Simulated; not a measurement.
# Hg2P2S6, r2SCAN: a self-consistent calculation at fixed positions

Program: an electronic-structure code (development build), plane waves with its own PAW datasets. The cell is a known structure type with other elements put in, at an estimated volume, with no exact symmetry. It was generated, and needn't be a real material.

## Input

Lengths are in Å, energies in eV and positions fractional. Keys for the starting density, mixing and convergence are left out.

```yaml
crystal:
  lattice:
    - [3.11783243, 5.33795917, -0.00064444]
    - [-3.07272369, 5.31191643, -0.02276051]
    - [-3.06467521, 1.74784995, 6.53939681]
  atoms:
    - { symbol: Hg, position: [0.31968, 0.343029, 0.988754] }
    - { symbol: Hg, position: [0.668867, 0.656357, 0.007489] }
    - { symbol: P, position: [0.062185, 0.888058, 0.165578] }
    - { symbol: P, position: [0.935008, 0.120012, 0.821231] }
    - { symbol: S, position: [0.755101, 0.138062, 0.259412] }
    - { symbol: S, position: [0.088932, 0.507604, 0.260405] }
    - { symbol: S, position: [0.401082, 0.837008, 0.255776] }
    - { symbol: S, position: [0.234397, 0.863764, 0.746973] }
    - { symbol: S, position: [0.903062, 0.49291, 0.740368] }
    - { symbol: S, position: [0.607188, 0.160084, 0.740639] }
kpoints:
  mp_grid: { grid: [4, 4, 3], shift: [0.0, 0.0, 0.0] }
magnetization:
  spin_polarized: false
scf:
  occupations: { method: fermi_dirac, width: 0.0103 }
  lower_state_search: "off"
hamiltonian:
  pseudopotentials: { kind: paw }
  xc: r2scan
basis:
  ecutwfc: 500
```

## Result

- Free energy: -34611.1261 eV per cell, -3461.1126 eV per atom (its zero depends on the PAW datasets)
- Energy extrapolated to zero smearing: -34611.1261 eV per cell
- Valence electrons: 86
- k-points at the start of the run: 26
- Spin: not polarised

Electrons near each atom are the smooth valence density's integral over a sphere (radii in Å: Hg 1.40, P 1.39, S 1.32). The spheres may overlap, only waves up to 11 Å⁻¹ are summed, and the values aren't ionic charges.

| Atom | Electrons |
|---|---|
| Hg 1 | 18.53 |
| Hg 2 | 18.54 |
| P 3 | 5.35 |
| P 4 | 5.64 |
| S 5 | 5.36 |
| S 6 | 5.40 |
| S 7 | 5.45 |
| S 8 | 5.48 |
| S 9 | 5.47 |
| S 10 | 5.50 |

Long-wave Fourier components of the smooth valence density, as the integral over the cell of the density times exp(-iG·r), in electrons:

| h k l | d, Å | Re | Im |
|---|---|---|---|
| 0 0 1 | 6.554 | 37.7 | 0.56 |
| 1 0 0 | 5.187 | -8.10 | -0.09 |
| 1 1 0 | 5.145 | -9.17 | -0.70 |
| 0 1 1 | 5.136 | -9.17 | 0.21 |
| 1 0 -1 | 4.706 | -10.4 | -1.10 |
| 0 1 0 | 4.704 | -11.7 | -0.14 |
| 1 1 1 | 4.673 | -11.1 | -0.54 |
| 1 0 1 | 3.634 | -12.2 | -0.45 |
| 1 1 -1 | 3.620 | -12.9 | -0.88 |
| 0 1 2 | 3.599 | -13.6 | -0.25 |
| 0 0 2 | 3.277 | 6.79 | 0.58 |
| 0 1 -1 | 3.178 | -17.3 | 0.24 |
| 1 0 -2 | 3.167 | -16.1 | -0.52 |
| 1 1 2 | 3.157 | -16.8 | -0.85 |

This state isn't known to be the ground state.
